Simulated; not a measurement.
# Hg8O4Cl4, r2SCAN: a self-consistent calculation at fixed positions

Program: an electronic-structure code (development build), plane waves with its own PAW datasets. The cell is disordered. It was generated, and needn't be a real material.

## Input

Lengths are in Å, energies in eV and positions fractional. Keys for the starting density, mixing and convergence are left out.

```yaml
crystal:
  lattice:
    - [7.596242, 1.158296, 1.796915]
    - [0.132671, 6.291375, -0.122936]
    - [-0.921773, -0.169732, 7.294193]
  atoms:
    - { symbol: Hg, position: [0.267275, 0.916447, 0.842046] }
    - { symbol: Hg, position: [0.483232, 0.320877, 0.398247] }
    - { symbol: Hg, position: [0.82585, 0.002307, 0.259927] }
    - { symbol: Hg, position: [0.665646, 0.205829, 0.871544] }
    - { symbol: Hg, position: [0.22479, 0.313467, 0.106584] }
    - { symbol: Hg, position: [0.023405, 0.333706, 0.759118] }
    - { symbol: Hg, position: [0.775219, 0.509936, 0.173885] }
    - { symbol: Hg, position: [0.047538, 0.616067, 0.427649] }
    - { symbol: O, position: [0.702294, 0.656217, 0.527442] }
    - { symbol: O, position: [0.419594, 0.734701, 0.521924] }
    - { symbol: O, position: [0.042347, 0.690225, 0.045154] }
    - { symbol: O, position: [0.519307, 0.008824, 0.136377] }
    - { symbol: Cl, position: [0.930465, 0.835811, 0.773973] }
    - { symbol: Cl, position: [0.360613, 0.4629, 0.768314] }
    - { symbol: Cl, position: [0.260481, 0.913522, 0.288783] }
    - { symbol: Cl, position: [0.620822, 0.740325, 0.881677] }
kpoints:
  mp_grid: { grid: [3, 3, 3], shift: [0.0, 0.5, 0.0] }
magnetization:
  spin_polarized: false
scf:
  occupations: { method: fermi_dirac }
  lower_state_search: "off"
hamiltonian:
  pseudopotentials: { kind: paw }
  xc: r2scan
total_charge: 1
basis:
  ecutwfc: 500
```

## Result

- Free energy: -117221.6595 eV per cell, -7326.3537 eV per atom (its zero depends on the PAW datasets)
- Energy extrapolated to zero smearing: -117221.4761 eV per cell
- Valence electrons: 211
- k-points at the start of the run: 14
- Spin: not polarised

Electrons near each atom are the smooth valence density's integral over a sphere (radii in Å: Hg 1.40, O 0.95, Cl 1.28). The spheres may overlap, only waves up to 11 Å⁻¹ are summed, and the values aren't ionic charges.

| Atom | Electrons |
|---|---|
| Hg 1 | 18.30 |
| Hg 2 | 18.31 |
| Hg 3 | 18.32 |
| Hg 4 | 18.33 |
| Hg 5 | 18.36 |
| Hg 6 | 18.40 |
| Hg 7 | 18.35 |
| Hg 8 | 18.36 |
| O 9 | 5.22 |
| O 10 | 5.22 |
| O 11 | 5.31 |
| O 12 | 5.29 |
| Cl 13 | 6.08 |
| Cl 14 | 6.12 |
| Cl 15 | 5.99 |
| Cl 16 | 6.04 |

Long-wave Fourier components of the smooth valence density, as its integral over the cell times exp(-iG·r), in electrons:

| h k l | d, Å | Re | Im |
|---|---|---|---|
| 1 0 0 | 7.739 | 10.2 | 1.70 |
| 0 0 1 | 7.301 | 16.8 | -11.6 |
| 0 1 0 | 6.198 | -14.4 | -14.9 |
| 1 0 1 | 5.631 | 17.0 | 1.87 |
| 1 1 0 | 5.291 | -11.6 | 15.1 |
| 1 0 -1 | 5.040 | -14.1 | -0.25 |
| 0 1 -1 | 4.879 | 15.6 | -25.1 |
| 0 1 1 | 4.585 | 18.1 | -10.3 |
| 1 -1 0 | 4.484 | -14.1 | -16.4 |
| 1 1 1 | 4.330 | 19.1 | -5.01 |
| 1 1 -1 | 4.240 | -32.0 | -26.9 |
| 1 -1 1 | 4.022 | -19.1 | -15.3 |
| 2 0 0 | 3.869 | -12.0 | -5.57 |
| 0 0 2 | 3.651 | -26.1 | 28.4 |

This state isn't known to be the ground state.
